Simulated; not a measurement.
# K2Li2Se2, a composed functional: a self-consistent calculation at fixed positions

Program: an electronic-structure code (development build), plane waves with its own PAW datasets. The cell is a known structure type with other elements put in, at an estimated volume. It was generated, and needn't be a real material.

## Input

Lengths are in Å, energies in eV and positions fractional. Keys for the starting density, mixing and convergence are left out.

```yaml
crystal:
  lattice:
    - [2.668556, 4.622071, 0.0]
    - [-2.668556, 4.622071, 0.0]
    - [0.0, 0.0, 8.76522]
  atoms:
    - { symbol: K, position: [0.0, 0.0, 0.0] }
    - { symbol: K, position: [0.0, 0.0, 0.5] }
    - { symbol: Li, position: [0.6667, 0.6666, 0.25] }
    - { symbol: Li, position: [0.3334, 0.3333, 0.75] }
    - { symbol: Se, position: [0.3333, 0.3334, 0.25] }
    - { symbol: Se, position: [0.6666, 0.6667, 0.75] }
kpoints:
  mp_grid: { grid: [3, 3, 1], shift: [0, 0, 0] }
magnetization:
  spin_polarized: false
scf:
  occupations: { method: fermi_dirac }
hamiltonian:
  pseudopotentials: { kind: paw }
  xc:
    exchange: pbe
    correlation: pbe
    exx: { coeff: 0.4, omega: 0.264 }
basis:
  ecutwfc: 420
```

## Result

The hybrid ran on the mesh above. Its free energy and density were then corrected to a 4×4×2 mesh, by adding the change that a PBE run showed between the two meshes.

- Free energy: -14436.6921 eV per cell, -2406.1154 eV per atom (its zero depends on the PAW datasets)
- Valence electrons: 56
- k-points at the start of the run: 4
- Spin: not polarised

Electrons near each atom are the smooth valence density's integral over a sphere (radii in Å: K 1.40, Li 1.40, Se 1.40). The spheres may overlap, only waves up to 11 Å⁻¹ are summed, and the values aren't ionic charges.

| Atom | Electrons |
|---|---|
| K 1 | 7.81 |
| K 2 | 7.81 |
| Li 3 | 2.24 |
| Li 4 | 2.24 |
| Se 5 | 14.88 |
| Se 6 | 14.88 |

Long-wave Fourier components of the smooth valence density, as the integral over the cell of the density times exp(-iG·r), in electrons:

| h k l | d, Å | Re | Im |
|---|---|---|---|
| 0 1 0 | 4.622 | -2.46 | 0.00 |
| 1 0 0 | 4.622 | -2.46 | 0.00 |
| 1 1 0 | 4.622 | -2.46 | 0.00 |
| 0 0 2 | 4.383 | -17.9 | 0.00 |
| 0 1 1 | 4.088 | -19.0 | 0.01 |
| 0 1 -1 | 4.088 | 19.0 | -0.01 |
| 1 0 1 | 4.088 | -19.0 | -0.01 |
| 1 0 -1 | 4.088 | 19.0 | 0.01 |
| 1 1 1 | 4.088 | 19.0 | 0.00 |
| 1 1 -1 | 4.088 | -19.0 | 0.00 |
| 0 1 2 | 3.180 | 23.8 | 0.00 |
| 0 1 -2 | 3.180 | 23.8 | 0.00 |
| 1 0 2 | 3.180 | 23.8 | 0.00 |
| 1 0 -2 | 3.180 | 23.8 | 0.00 |

This state isn't known to be the ground state.
